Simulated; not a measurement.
# Cu2F2Gd2, r2SCAN: a self-consistent calculation at fixed positions

Program: an electronic-structure code (development build), plane waves with its own PAW datasets. The cell is a known structure type with other elements put in, at an estimated volume. It was generated, and needn't be a real material.

## Input

Lengths are in Å, energies in eV and positions fractional. Keys for the starting density, mixing and convergence are left out.

```yaml
crystal:
  lattice:
    - [3.712966, 0.0, 0.0]
    - [0.0, 3.712966, 0.0]
    - [0.0, 0.0, 6.644014]
  atoms:
    - { symbol: Cu, position: [0.25, 0.25, 0.645] }
    - { symbol: Cu, position: [0.75, 0.75, 0.355] }
    - { symbol: F, position: [0.75, 0.25, 0.0] }
    - { symbol: F, position: [0.25, 0.75, 0.0] }
    - { symbol: Gd, position: [0.25, 0.25, 0.2295] }
    - { symbol: Gd, position: [0.75, 0.75, 0.7705] }
kpoints:
  mp_grid: { grid: [5, 5, 3], shift: [0.0, 0.0, 0.0] }
magnetization:
  spin_polarized: false
scf:
  occupations: { method: fermi_dirac, width: 0.0594 }
  lower_state_search: standard
hamiltonian:
  pseudopotentials: { kind: paw }
  xc: r2scan
basis:
  ecutwfc: 500
```

## Result

- Free energy: -33562.5623 eV per cell, -5593.7604 eV per atom (its zero depends on the PAW datasets)
- Energy extrapolated to zero smearing: -33562.5089 eV per cell
- Valence electrons: 88
- k-points at the start of the run: 38 (the crystal's symmetry wasn't imposed)
- Spin: not polarised

Electrons near each atom are the smooth valence density's integral over a sphere (radii in Å: Cu 1.40, F 0.96, Gd 1.40). The spheres may overlap, only waves up to 11 Å⁻¹ are summed, and the values aren't ionic charges.

| Atom | Electrons |
|---|---|
| Cu 1 | 18.62 |
| Cu 2 | 18.62 |
| F 3 | 6.77 |
| F 4 | 6.77 |
| Gd 5 | 15.99 |
| Gd 6 | 15.99 |

Long-wave Fourier components of the smooth valence density, as its integral over the cell times exp(-iG·r), in electrons:

| h k l | d, Å | Re | Im |
|---|---|---|---|
| 0 0 1 | 6.644 | -4.68 | 0.00 |
| 0 0 2 | 3.322 | -18.2 | 0.00 |
| 0 1 1 | 3.241 | 1.59 | 0.01 |
| 0 1 -1 | 3.241 | -1.59 | -0.01 |
| 1 0 1 | 3.241 | 1.59 | 0.01 |
| 1 0 -1 | 3.241 | -1.59 | -0.01 |
| 1 1 0 | 2.626 | -35.8 | 0.04 |
| 1 -1 0 | 2.626 | 35.8 | 0.00 |
| 0 1 2 | 2.476 | -30.1 | 0.01 |
| 0 1 -2 | 2.476 | 30.1 | -0.01 |
| 1 0 2 | 2.476 | -30.1 | 0.01 |
| 1 0 -2 | 2.476 | 30.1 | -0.01 |
| 1 1 1 | 2.442 | 23.4 | 0.00 |
| 1 1 -1 | 2.442 | 23.4 | 0.00 |

This state isn't known to be the ground state.
